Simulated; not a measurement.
# PdHgCl5Cs2, a composed functional: a self-consistent calculation at fixed positions

Program: an electronic-structure code (development build), plane waves with its own PAW datasets. The cell is a crystal's, with a point defect. It was generated, and needn't be a real material.

## Input

Lengths are in Å, energies in eV and positions fractional. Keys for the starting density, mixing and convergence are left out.

```yaml
crystal:
  lattice:
    - [0.171453, 7.382287, 0.064934]
    - [7.74252, 0.171453, 0.035567]
    - [3.930967, 3.729366, -5.430951]
  atoms:
    - { symbol: Pd, position: [0.967004, 0.996027, 0.004691] }
    - { symbol: Hg, position: [0.50195, 0.519925, 0.997874] }
    - { symbol: Cl, position: [0.280312, 0.316311, 0.410733] }
    - { symbol: Cl, position: [0.698238, 0.66127, 0.61083] }
    - { symbol: Cs, position: [0.789467, 0.250964, 0.49628] }
    - { symbol: Cs, position: [0.242231, 0.747453, 0.53311] }
    - { symbol: Cl, position: [0.208349, 0.201465, 0.029171] }
    - { symbol: Cl, position: [0.238848, 0.774551, 0.978599] }
    - { symbol: Cl, position: [0.766156, 0.771824, 0.008112] }
kpoints:
  mp_grid: { grid: [3, 3, 4], shift: [0.5, 0.0, 0.5] }
magnetization:
  spin_polarized: false
scf:
  occupations: { method: methfessel_paxton, width: 0.1804 }
  lower_state_search: "off"
hamiltonian:
  pseudopotentials: { kind: paw }
  xc: { exchange: b88, correlation: lda }
basis:
  ecutwfc: 420
```

## Result

- Free energy: -38024.1381 eV per cell, -4224.9042 eV per atom (its zero depends on the PAW datasets)
- Energy extrapolated to zero smearing: -38024.1295 eV per cell
- Valence electrons: 91
- k-points at the start of the run: 18
- Spin: not polarised

Electrons near each atom are the smooth valence density's integral over a sphere (radii in Å: Pd 1.40, Hg 1.40, Cl 1.28, Cs 1.40). The spheres may overlap, only waves up to 11 Å⁻¹ are summed, and the values aren't ionic charges.

| Atom | Electrons |
|---|---|
| Pd 1 | 17.08 |
| Hg 2 | 18.81 |
| Cl 3 | 6.31 |
| Cl 4 | 6.39 |
| Cs 5 | 6.70 |
| Cs 6 | 6.69 |
| Cl 7 | 6.21 |
| Cl 8 | 6.23 |
| Cl 9 | 6.29 |

Long-wave Fourier components of the smooth valence density, as its integral over the cell times exp(-iG·r), in electrons:

| h k l | d, Å | Re | Im |
|---|---|---|---|
| 0 1 0 | 6.347 | -3.53 | 8.49 |
| 0 1 1 | 6.295 | -2.44 | 8.10 |
| 1 0 0 | 6.169 | -0.29 | -2.91 |
| 1 0 1 | 6.071 | -3.85 | -3.19 |
| 0 0 1 | 5.480 | 28.4 | 0.95 |
| 1 1 1 | 5.463 | 26.1 | 3.90 |
| 1 -1 0 | 5.222 | 36.9 | 4.56 |
| 1 1 0 | 3.906 | 26.2 | -2.50 |
| 0 2 1 | 3.868 | 32.3 | -2.88 |
| 1 1 2 | 3.833 | 23.9 | -0.21 |
| 1 -1 -1 | 3.792 | 32.3 | 4.33 |
| 1 -1 1 | 3.769 | 35.1 | -0.12 |
| 2 0 1 | 3.688 | 30.6 | 1.42 |
| 1 2 1 | 3.342 | -8.83 | 8.92 |

This state isn't known to be the ground state.
